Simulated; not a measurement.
# Pb4Au2, a composed functional: a self-consistent calculation at fixed positions

Program: an electronic-structure code (development build), plane waves with its own PAW datasets. The cell matches entry 1510272 of the Crystallography Open Database, at 1.007 times its volume per atom.

## Input

Lengths are in Å, energies in eV and positions fractional. Keys for the starting density, mixing and convergence are left out.

```yaml
crystal:
  lattice:
    - [-3.6700296, 3.6700296, 2.8336998]
    - [3.6700296, -3.6700296, 2.8336998]
    - [3.6700296, 3.6700296, -2.8336998]
  atoms:
    - { symbol: Pb, position: [0.658, 0.158, 0.816] }
    - { symbol: Pb, position: [0.158, 0.342, 0.5] }
    - { symbol: Pb, position: [0.342, 0.842, 0.184] }
    - { symbol: Pb, position: [0.842, 0.658, 0.5] }
    - { symbol: Au, position: [0.25, 0.25, 0.0] }
    - { symbol: Au, position: [0.75, 0.75, 0.0] }
kpoints:
  mp_grid: { grid: [4, 4, 4], shift: [0.5, 0.5, 0.5] }
magnetization:
  spin_polarized: false
scf:
  occupations: { method: gaussian, width: 0.0562 }
  lower_state_search: "off"
hamiltonian:
  pseudopotentials: { kind: paw }
  xc: { exchange: r2scan, correlation: pbe }
basis:
  ecutwfc: 500
```

## Result

- Free energy: -73999.9411 eV per cell, -12333.3235 eV per atom (its zero depends on the PAW datasets)
- Energy extrapolated to zero smearing: -73999.9366 eV per cell
- Valence electrons: 94
- k-points at the start of the run: 11
- Spin: not polarised

Electrons near each atom are the smooth valence density's integral over a sphere (radii in Å: Pb 1.40, Au 1.40). The spheres may overlap, only waves up to 11 Å⁻¹ are summed, and the values aren't ionic charges.

| Atom | Electrons |
|---|---|
| Pb 1 | 11.96 |
| Pb 2 | 11.96 |
| Pb 3 | 11.96 |
| Pb 4 | 11.96 |
| Au 5 | 17.86 |
| Au 6 | 17.86 |

Long-wave Fourier components of the smooth valence density, as its integral over the cell times exp(-iG·r), in electrons:

| h k l | d, Å | Re | Im |
|---|---|---|---|
| 0 0 1 | 5.190 | 18.9 | 0.00 |
| 1 -1 0 | 5.190 | 18.9 | 0.00 |
| 1 -1 1 | 3.670 | 12.9 | 0.00 |
| 1 -1 -1 | 3.670 | 12.9 | 0.00 |
| 0 1 1 | 2.841 | 21.6 | 0.00 |
| 0 1 -2 | 2.841 | -21.6 | 0.00 |
| 1 0 1 | 2.841 | -21.6 | 0.00 |
| 1 0 -2 | 2.841 | 21.6 | 0.00 |
| 1 -2 0 | 2.841 | -21.6 | 0.00 |
| 1 -2 1 | 2.841 | 21.6 | 0.00 |
| 2 -1 0 | 2.841 | 21.6 | 0.00 |
| 2 -1 -1 | 2.841 | -21.6 | 0.00 |
| 1 1 -1 | 2.834 | 5.80 | 0.00 |
| 0 0 2 | 2.595 | 24.4 | 0.00 |

This state isn't known to be the ground state.
